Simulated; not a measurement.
# CTm, PBE: a self-consistent calculation at fixed positions

Program: an electronic-structure code (development build), plane waves with its own PAW datasets. The cell is a known structure type with other elements put in, then strained and with its atoms displaced. It was generated, and needn't be a real material.

## Input

Lengths are in Å, energies in eV and positions fractional. Keys for the starting density, mixing and convergence are left out.

```yaml
crystal:
  lattice:
    - [3.259022, -0.009927, -0.009978]
    - [-0.009927, 3.25092, -0.010434]
    - [-0.009978, -0.010434, 3.387553]
  atoms:
    - { symbol: C, position: [0.021844, 0.950765, 0.973903] }
    - { symbol: Tm, position: [0.580254, 0.526347, 0.54731] }
kpoints:
  mp_grid: { grid: [6, 6, 5], shift: [0.0, 0.0, 0.0] }
magnetization:
  spin_polarized: true
scf:
  occupations: { method: gaussian, width: 0.0821 }
hamiltonian:
  pseudopotentials: { kind: paw }
  xc: pbe
basis:
  ecutwfc: 420
```

## Result

- Free energy: -13160.7950 eV per cell, -6580.3975 eV per atom (its zero depends on the PAW datasets)
- Energy extrapolated to zero smearing: -13160.7761 eV per cell
- Valence electrons: 27
- k-points at the start of the run: 92
- Spin: collinear
- Total spin moment of the cell: about 1.2 μB

Electrons near each atom are the smooth valence density's integral over a sphere (radii in Å: C 1.06, Tm 1.40). The spheres may overlap, only waves up to 11 Å⁻¹ are summed, and the values aren't ionic charges. The spin moments are the program's own, from other spheres that don't overlap.

| Atom | Electrons | Spin moment, μB |
|---|---|---|
| C 1 | 3.34 | -0.20 |
| Tm 2 | 20.79 | 1.41 |

Long-wave Fourier components of the smooth valence density, as its integral over the cell times exp(-iG·r), in electrons:

| h k l | d, Å | Re | Im |
|---|---|---|---|
| 0 0 1 | 3.388 | -13.4 | 5.38 |
| 1 0 0 | 3.259 | -11.8 | 7.61 |
| 0 1 0 | 3.251 | -13.7 | 3.53 |
| 1 0 -1 | 2.356 | 14.6 | -3.22 |
| 0 1 -1 | 2.353 | 14.8 | 1.98 |
| 1 0 1 | 2.341 | 10.8 | -9.49 |
| 0 1 1 | 2.338 | 13.3 | -5.19 |
| 1 -1 0 | 2.309 | 13.8 | -5.04 |
| 1 1 0 | 2.295 | 11.8 | -7.83 |
| 1 -1 1 | 1.908 | -8.09 | 6.35 |
| 1 -1 -1 | 1.907 | -10.4 | -0.05 |
| 1 1 -1 | 1.907 | -9.46 | 4.06 |
| 1 1 1 | 1.892 | -5.50 | 9.40 |
| 0 0 2 | 1.694 | 8.53 | -5.16 |

This state isn't known to be the ground state. An open f shell has many self-consistent states, and a run often ends in a higher one.
